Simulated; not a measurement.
# Br4Cu3Au5Hg4, a composed functional +U: a self-consistent calculation at fixed positions

Program: an electronic-structure code (development build), plane waves with its own PAW datasets. The cell is a crystal's, with a point defect. It was generated, and needn't be a real material.

## Input

Lengths are in Å, energies in eV and positions fractional. Keys for the starting density, mixing and convergence are left out.

```yaml
crystal:
  lattice:
    - [10.09719, -0.04409, 0.042177]
    - [-0.018637, 4.319812, -0.005157]
    - [0.03827, -0.01107, 9.217492]
  atoms:
    - { symbol: Br, position: [0.252794, 0.004182, 0.460314] }
    - { symbol: Br, position: [0.752942, 0.004976, 0.536499] }
    - { symbol: Cu, position: [0.090498, 0.003082, 0.212533] }
    - { symbol: Cu, position: [0.409108, 0.012004, 0.219338] }
    - { symbol: Cu, position: [0.592438, 0.995376, 0.778765] }
    - { symbol: Au, position: [0.907027, 0.999689, 0.785605] }
    - { symbol: Br, position: [0.251465, 0.997969, 0.018647] }
    - { symbol: Br, position: [0.747456, 0.995997, 0.979517] }
    - { symbol: Au, position: [0.007399, 0.492422, 0.76475] }
    - { symbol: Au, position: [0.494595, 0.500597, 0.767608] }
    - { symbol: Au, position: [0.512006, 0.507228, 0.234403] }
    - { symbol: Au, position: [0.990544, 0.516031, 0.233639] }
    - { symbol: Hg, position: [0.247197, 0.504679, 0.779369] }
    - { symbol: Hg, position: [0.747267, 0.502634, 0.217553] }
    - { symbol: Hg, position: [0.997817, 0.499033, 0.496649] }
    - { symbol: Hg, position: [0.501621, 0.497247, 0.50569] }
kpoints:
  mp_grid: { grid: [2, 4, 2], shift: [0.5, 0.0, 0.0] }
magnetization:
  spin_polarized: false
scf:
  occupations: { method: cold, width: 0.0436 }
  lower_state_search: "off"
hamiltonian:
  pseudopotentials: { kind: paw }
  xc: { exchange: r2scan, correlation: pbe }
  hubbard:
    projectors: atomic
    sites: [{ species: Cu, l: d, u: 3.23, j: 0.5 }]
total_charge: -2
basis:
  ecutwfc: 500
```

## Result

- Free energy: -152146.7824 eV per cell, -9509.1739 eV per atom (its zero depends on the PAW datasets)
- Energy extrapolated to zero smearing: -152146.7815 eV per cell
- Valence electrons: 262
- k-points at the start of the run: 8
- Spin: not polarised

Electrons near each atom are the smooth valence density's integral over a sphere (radii in Å: Br 1.40, Cu 1.40, Au 1.40, Hg 1.40). The spheres may overlap, only waves up to 11 Å⁻¹ are summed, and the values aren't ionic charges.

| Atom | Electrons |
|---|---|
| Br 1 | 6.10 |
| Br 2 | 6.13 |
| Cu 3 | 18.65 |
| Cu 4 | 18.60 |
| Cu 5 | 18.66 |
| Au 6 | 18.25 |
| Br 7 | 6.20 |
| Br 8 | 6.29 |
| Au 9 | 18.38 |
| Au 10 | 18.19 |
| Au 11 | 18.21 |
| Au 12 | 18.19 |
| Hg 13 | 18.83 |
| Hg 14 | 18.88 |
| Hg 15 | 18.77 |
| Hg 16 | 18.77 |

Eigenvalues of the Hubbard occupation matrices (for one spin):

- Cu 3 3d: 0.98 0.99 0.99 1.00 1.00
- Cu 4 3d: 0.99 0.99 0.99 1.00 1.00
- Cu 5 3d: 0.99 0.99 0.99 1.00 1.00

Long-wave Fourier components of the smooth valence density, as its integral over the cell times exp(-iG·r), in electrons:

| h k l | d, Å | Re | Im |
|---|---|---|---|
| 1 0 0 | 10.097 | -0.44 | 1.62 |
| 0 0 1 | 9.217 | -7.94 | -0.02 |
| 1 0 1 | 6.836 | -2.16 | -1.28 |
| 1 0 -1 | 6.779 | 3.62 | 0.73 |
| 2 0 0 | 5.048 | 69.8 | -2.76 |
| 0 0 2 | 4.609 | -99.7 | -2.07 |
| 2 0 1 | 4.443 | -24.7 | -1.95 |
| 2 0 -1 | 4.412 | -28.0 | -0.16 |
| 0 1 0 | 4.320 | -39.4 | 0.73 |
| 1 0 2 | 4.206 | 2.39 | 0.84 |
| 1 0 -2 | 4.179 | 1.74 | -0.32 |
| 1 -1 0 | 3.984 | -0.42 | -2.45 |
| 1 1 0 | 3.959 | -2.62 | -1.21 |
| 0 1 -1 | 3.915 | 30.9 | 2.91 |

This state isn't known to be the ground state.
